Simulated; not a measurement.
# Cs4Se4Mn2, PBE +U: a self-consistent calculation at fixed positions

Program: an electronic-structure code (development build), plane waves with its own PAW datasets. The cell is a known structure type with other elements put in, then strained and with its atoms displaced. It was generated, and needn't be a real material.

## Input

Lengths are in Å, energies in eV and positions fractional. Keys for the starting density, mixing and convergence are left out.

```yaml
crystal:
  lattice:
    - [0.028266, 0.034537, 6.460001]
    - [7.291478, 0.007379, 0.031452]
    - [3.638399, 6.703654, -3.178898]
  atoms:
    - { symbol: Cs, position: [0.175596, 0.176147, 0.339995], spin: 0.0 }
    - { symbol: Cs, position: [0.86203, 0.798414, 0.718548], spin: 0.0 }
    - { symbol: Cs, position: [0.350517, 0.4535, 0.716794], spin: 0.0 }
    - { symbol: Cs, position: [0.629652, 0.53281, 0.270392], spin: 0.0 }
    - { symbol: Se, position: [0.923545, 0.277519, 0.806077], spin: 0.0 }
    - { symbol: Se, position: [0.095629, 0.694391, 0.207695], spin: 0.0 }
    - { symbol: Se, position: [0.600274, 0.069589, 0.243983], spin: 0.0 }
    - { symbol: Se, position: [0.425857, 0.855488, 0.823513], spin: 0.0 }
    - { symbol: Mn, position: [0.302173, 0.975661, 0.027408], spin: 4.5 }
    - { symbol: Mn, position: [0.774986, 0.980035, 0.043589], spin: 4.5 }
kpoints:
  mp_grid: { grid: [3, 3, 3], shift: [0.5, 0.5, 0.5] }
magnetization:
  spin_polarized: true
scf:
  occupations: { method: fermi_dirac }
hamiltonian:
  pseudopotentials: { kind: paw }
  xc: pbe
  hubbard:
    projectors: all-electron-ortho-atomic
    sites: [{ species: Mn, l: d, u_eff: 3.16 }]
    double_counting: amf
basis:
  ecutwfc: 420
```

## Result

- Free energy: -52366.4356 eV per cell, -5236.6436 eV per atom (its zero depends on the PAW datasets)
- Energy extrapolated to zero smearing: -52366.4355 eV per cell
- Valence electrons: 130
- k-points at the start of the run: 14
- Spin: collinear
- Total spin moment of the cell: about 2.0 μB

Electrons near each atom are the smooth valence density's integral over a sphere (radii in Å: Cs 1.40, Se 1.40, Mn 1.40). The spheres may overlap, only waves up to 11 Å⁻¹ are summed, and the values aren't ionic charges. The spin moments are the program's own, from other spheres that don't overlap.

| Atom | Electrons | Spin moment, μB |
|---|---|---|
| Cs 1 | 6.72 | 0.01 |
| Cs 2 | 6.73 | 0.00 |
| Cs 3 | 6.73 | 0.01 |
| Cs 4 | 6.76 | -0.01 |
| Se 5 | 15.04 | 0.00 |
| Se 6 | 15.16 | 0.04 |
| Se 7 | 15.16 | 0.03 |
| Se 8 | 15.13 | 0.04 |
| Mn 9 | 14.13 | 0.77 |
| Mn 10 | 14.07 | 0.83 |

Long-wave Fourier components of the smooth valence density, as its integral over the cell times exp(-iG·r), in electrons:

| h k l | d, Å | Re | Im |
|---|---|---|---|
| 0 0 1 | 6.717 | 35.4 | -7.05 |
| 0 1 1 | 6.413 | 31.6 | 0.47 |
| 0 1 0 | 6.403 | 33.6 | 8.32 |
| 1 0 0 | 5.846 | -3.18 | -0.27 |
| 1 0 -1 | 5.798 | -3.48 | -2.71 |
| 1 1 0 | 4.856 | -5.12 | -0.32 |
| 1 -1 -1 | 4.814 | 3.78 | -0.34 |
| 1 1 1 | 3.953 | 32.2 | -1.65 |
| 1 -1 0 | 3.925 | -28.0 | 9.80 |
| 1 1 -1 | 3.918 | -31.3 | -9.09 |
| 1 -1 -2 | 3.901 | 30.0 | 0.34 |
| 0 1 2 | 3.819 | 27.4 | -2.38 |
| 0 1 -1 | 3.812 | 20.3 | 15.2 |
| 1 0 1 | 3.699 | -0.06 | 2.05 |

This state isn't known to be the ground state.
